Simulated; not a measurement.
# Ba2FeMoO6Cl4Al2, PBEsol: a self-consistent calculation at fixed positions

Program: an electronic-structure code (development build), plane waves with its own PAW datasets. The cell is a stack of two films. It was generated, and needn't be a real material.

## Input

Lengths are in Å, energies in eV and positions fractional. Keys for the starting density, mixing and convergence are left out.

```yaml
crystal:
  lattice:
    - [5.453271, -0.0112, 0.010011]
    - [2.715883, 5.258662, -0.004079]
    - [0.017484, -0.016526, 9.506938]
  atoms:
    - { symbol: Ba, position: [0.165755, 0.348831, 0.272394] }
    - { symbol: Ba, position: [0.495095, 0.668085, 0.056532] }
    - { symbol: Fe, position: [0.507139, 0.68565, 0.396568] }
    - { symbol: Mo, position: [0.872891, 0.97132, 0.158103] }
    - { symbol: O, position: [0.000445, 0.161813, 0.072733] }
    - { symbol: O, position: [0.695693, 0.337142, 0.270521] }
    - { symbol: O, position: [0.695675, 0.768657, 0.290965] }
    - { symbol: O, position: [0.042125, 0.663454, 0.057194] }
    - { symbol: O, position: [0.233318, 0.842798, 0.287624] }
    - { symbol: O, position: [0.589452, 0.137051, 0.054235] }
    - { symbol: Cl, position: [0.94178, 0.653514, 0.519919] }
    - { symbol: Cl, position: [0.984712, 0.806738, 0.909711] }
    - { symbol: Cl, position: [0.289305, 0.076676, 0.655733] }
    - { symbol: Cl, position: [0.675038, 0.430507, 0.804776] }
    - { symbol: Al, position: [0.939381, 0.315821, 0.59294] }
    - { symbol: Al, position: [0.985437, 0.167939, 0.834235] }
kpoints:
  mp_grid: { grid: [4, 4, 2], shift: [0.5, 0.0, 0.0] }
magnetization:
  spin_polarized: false
scf:
  occupations: { method: fermi_dirac }
  lower_state_search: "off"
hamiltonian:
  pseudopotentials: { kind: paw }
  xc: pbesol
basis:
  ecutwfc: 420
```

## Result

- Free energy: -29723.9714 eV per cell, -1857.7482 eV per atom (its zero depends on the PAW datasets)
- Energy extrapolated to zero smearing: -29723.8005 eV per cell
- Valence electrons: 120
- k-points at the start of the run: 16
- Spin: not polarised

Electrons near each atom are the smooth valence density's integral over a sphere (radii in Å: Ba 1.40, Fe 1.40, Mo 1.40, O 0.95, Cl 1.28, Al 1.40). The spheres may overlap, only waves up to 11 Å⁻¹ are summed, and the values aren't ionic charges.

| Atom | Electrons |
|---|---|
| Ba 1 | 7.48 |
| Ba 2 | 7.53 |
| Fe 3 | 16.91 |
| Mo 4 | 14.13 |
| O 5 | 5.79 |
| O 6 | 5.57 |
| O 7 | 5.74 |
| O 8 | 5.98 |
| O 9 | 5.72 |
| O 10 | 5.77 |
| Cl 11 | 6.32 |
| Cl 12 | 7.04 |
| Cl 13 | 6.43 |
| Cl 14 | 6.60 |
| Al 15 | 3.07 |
| Al 16 | 3.54 |

Long-wave Fourier components of the smooth valence density, as its integral over the cell times exp(-iG·r), in electrons:

| h k l | d, Å | Re | Im |
|---|---|---|---|
| 0 0 1 | 9.507 | 11.2 | -36.5 |
| 0 1 0 | 5.264 | 1.46 | 18.2 |
| 1 0 0 | 4.850 | 3.09 | 11.8 |
| 1 1 0 | 4.834 | 11.8 | -9.50 |
| 0 0 2 | 4.753 | -4.03 | -1.69 |
| 0 1 -1 | 4.612 | -0.29 | -5.30 |
| 0 1 1 | 4.599 | 23.3 | -10.4 |
| 1 0 1 | 4.329 | 19.0 | 10.6 |
| 1 0 -1 | 4.312 | 7.96 | 3.27 |
| 1 1 1 | 4.312 | 11.2 | 12.9 |
| 1 1 -1 | 4.306 | 11.8 | 25.4 |
| 0 1 -2 | 3.534 | 12.7 | 26.4 |
| 0 1 2 | 3.522 | -18.1 | -6.68 |
| 1 0 2 | 3.403 | 1.38 | -18.0 |

This state isn't known to be the ground state.
